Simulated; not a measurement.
# BCu3, r2SCAN: a self-consistent calculation at fixed positions

Program: an electronic-structure code (development build), plane waves with its own PAW datasets. The cell is a known structure type with other elements put in, then strained and with its atoms displaced. It was generated, and needn't be a real material.

## Input

Lengths are in Å, energies in eV and positions fractional. Keys for the starting density, mixing and convergence are left out.

```yaml
crystal:
  lattice:
    - [3.797267, -0.026579, -0.020741]
    - [-0.026579, 3.756259, 0.026729]
    - [-0.020741, 0.026729, 3.687023]
  atoms:
    - { symbol: B, position: [0.026301, 0.998814, 0.97434] }
    - { symbol: Cu, position: [0.515194, 0.015551, 0.018466] }
    - { symbol: Cu, position: [0.992929, 0.473014, 0.029025] }
    - { symbol: Cu, position: [0.991022, 0.009486, 0.487075] }
kpoints:
  mp_grid: { grid: [5, 5, 5], shift: [0.0, 0.5, 0.0] }
magnetization:
  spin_polarized: false
scf:
  occupations: { method: fermi_dirac, width: 0.1094 }
  lower_state_search: "off"
hamiltonian:
  pseudopotentials: { kind: paw }
  xc: r2scan
basis:
  ecutwfc: 500
```

## Result

- Free energy: -20047.6219 eV per cell, -5011.9055 eV per atom (its zero depends on the PAW datasets)
- Energy extrapolated to zero smearing: -20047.5901 eV per cell
- Valence electrons: 60
- k-points at the start of the run: 63
- Spin: not polarised

Electrons near each atom are the smooth valence density's integral over a sphere (radii in Å: B 1.15, Cu 1.40). The spheres may overlap, only waves up to 11 Å⁻¹ are summed, and the values aren't ionic charges.

| Atom | Electrons |
|---|---|
| B 1 | 3.91 |
| Cu 2 | 19.02 |
| Cu 3 | 19.08 |
| Cu 4 | 19.17 |

Long-wave Fourier components of the smooth valence density, as its integral over the cell times exp(-iG·r), in electrons:

| h k l | d, Å | Re | Im |
|---|---|---|---|
| 1 0 0 | 3.797 | 17.8 | 2.80 |
| 0 1 0 | 3.756 | 17.8 | -5.18 |
| 0 0 1 | 3.687 | 17.3 | -5.65 |
| 1 -1 0 | 2.689 | -12.5 | 3.11 |
| 1 0 -1 | 2.659 | -12.9 | 2.76 |
| 1 1 0 | 2.652 | -11.9 | -0.54 |
| 0 1 1 | 2.650 | -12.8 | -2.86 |
| 1 0 1 | 2.631 | -12.1 | -0.89 |
| 0 1 -1 | 2.612 | -11.4 | -2.72 |
| 1 -1 -1 | 2.191 | -35.7 | -2.77 |
| 1 1 1 | 2.155 | -34.7 | 2.32 |
| 1 -1 1 | 2.154 | -34.5 | 2.66 |
| 1 1 -1 | 2.150 | -34.3 | -2.93 |
| 2 0 0 | 1.898 | 32.7 | -0.01 |

This state isn't known to be the ground state.
